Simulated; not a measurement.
# Zn13Co, PBE: a self-consistent calculation at fixed positions

Program: an electronic-structure code (development build), plane waves with its own PAW datasets. The cell is strained, with displaced atoms. It was generated, and needn't be a real material.

## Input

Lengths are in Å, energies in eV and positions fractional. Keys for the starting density, mixing and convergence are left out.

```yaml
crystal:
  lattice:
    - [3.700392, 3.788242, 3.968842]
    - [3.589149, -3.699867, 3.987513]
    - [2.933164, 0.054034, -3.9415]
  atoms:
    - { symbol: Zn, position: [0.382938, 0.777859, 0.346871] }
    - { symbol: Zn, position: [0.234808, 0.627523, 0.70893] }
    - { symbol: Zn, position: [0.626633, 0.2282, 0.642107] }
    - { symbol: Zn, position: [0.773575, 0.370336, 0.311737] }
    - { symbol: Co, position: [0.019229, 0.018126, 0.458968] }
    - { symbol: Zn, position: [0.371155, 0.000834, 0.780985] }
    - { symbol: Zn, position: [0.00043, 0.640962, 0.202881] }
    - { symbol: Zn, position: [0.648904, 0.996283, 0.206154] }
    - { symbol: Zn, position: [0.995907, 0.378316, 0.829162] }
    - { symbol: Zn, position: [0.243171, 0.18385, 0.362452] }
    - { symbol: Zn, position: [0.767902, 0.798214, 0.664077] }
    - { symbol: Zn, position: [0.590116, 0.621128, 0.922745] }
    - { symbol: Zn, position: [0.376809, 0.404708, 0.098346] }
    - { symbol: Zn, position: [0.967141, 0.016742, 0.975336] }
kpoints:
  mp_grid: { grid: [3, 3, 4], shift: [0.5, 0.5, 0.5] }
magnetization:
  spin_polarized: false
scf:
  occupations: { method: fermi_dirac }
  lower_state_search: "off"
hamiltonian:
  pseudopotentials: { kind: paw }
  xc: pbe
basis:
  ecutwfc: 420
```

## Result

- Free energy: -48272.8833 eV per cell, -3448.0631 eV per atom (its zero depends on the PAW datasets)
- Energy extrapolated to zero smearing: -48272.8294 eV per cell
- Valence electrons: 173
- k-points at the start of the run: 18
- Spin: not polarised

Electrons near each atom are the smooth valence density's integral over a sphere (radii in Å: Zn 1.40, Co 1.39). The spheres may overlap, only waves up to 11 Å⁻¹ are summed, and the values aren't ionic charges.

| Atom | Electrons |
|---|---|
| Zn 1 | 11.53 |
| Zn 2 | 11.35 |
| Zn 3 | 11.41 |
| Zn 4 | 11.39 |
| Co 5 | 16.98 |
| Zn 6 | 11.51 |
| Zn 7 | 11.48 |
| Zn 8 | 11.51 |
| Zn 9 | 11.40 |
| Zn 10 | 11.55 |
| Zn 11 | 11.42 |
| Zn 12 | 11.60 |
| Zn 13 | 11.54 |
| Zn 14 | 11.55 |

Long-wave Fourier components of the smooth valence density, as its integral over the cell times exp(-iG·r), in electrons:

| h k l | d, Å | Re | Im |
|---|---|---|---|
| 1 0 0 | 6.175 | 5.81 | 0.02 |
| 0 1 0 | 6.055 | 12.6 | -0.21 |
| 1 1 0 | 5.298 | 8.56 | -2.26 |
| 0 0 1 | 4.824 | -5.05 | -3.06 |
| 0 1 -1 | 4.034 | -13.4 | 5.66 |
| 1 0 -1 | 3.977 | -4.78 | 6.08 |
| 1 1 -1 | 3.958 | -11.4 | 8.09 |
| 1 -1 0 | 3.743 | 4.60 | 5.20 |
| 1 0 1 | 3.647 | -6.83 | 0.14 |
| 0 1 1 | 3.557 | -23.8 | 1.35 |
| 1 1 1 | 3.273 | -5.42 | 1.59 |
| 2 1 0 | 3.220 | 2.94 | 0.58 |
| 1 2 0 | 3.169 | 1.36 | -6.06 |
| 2 0 0 | 3.087 | 5.55 | 3.95 |

This state isn't known to be the ground state.
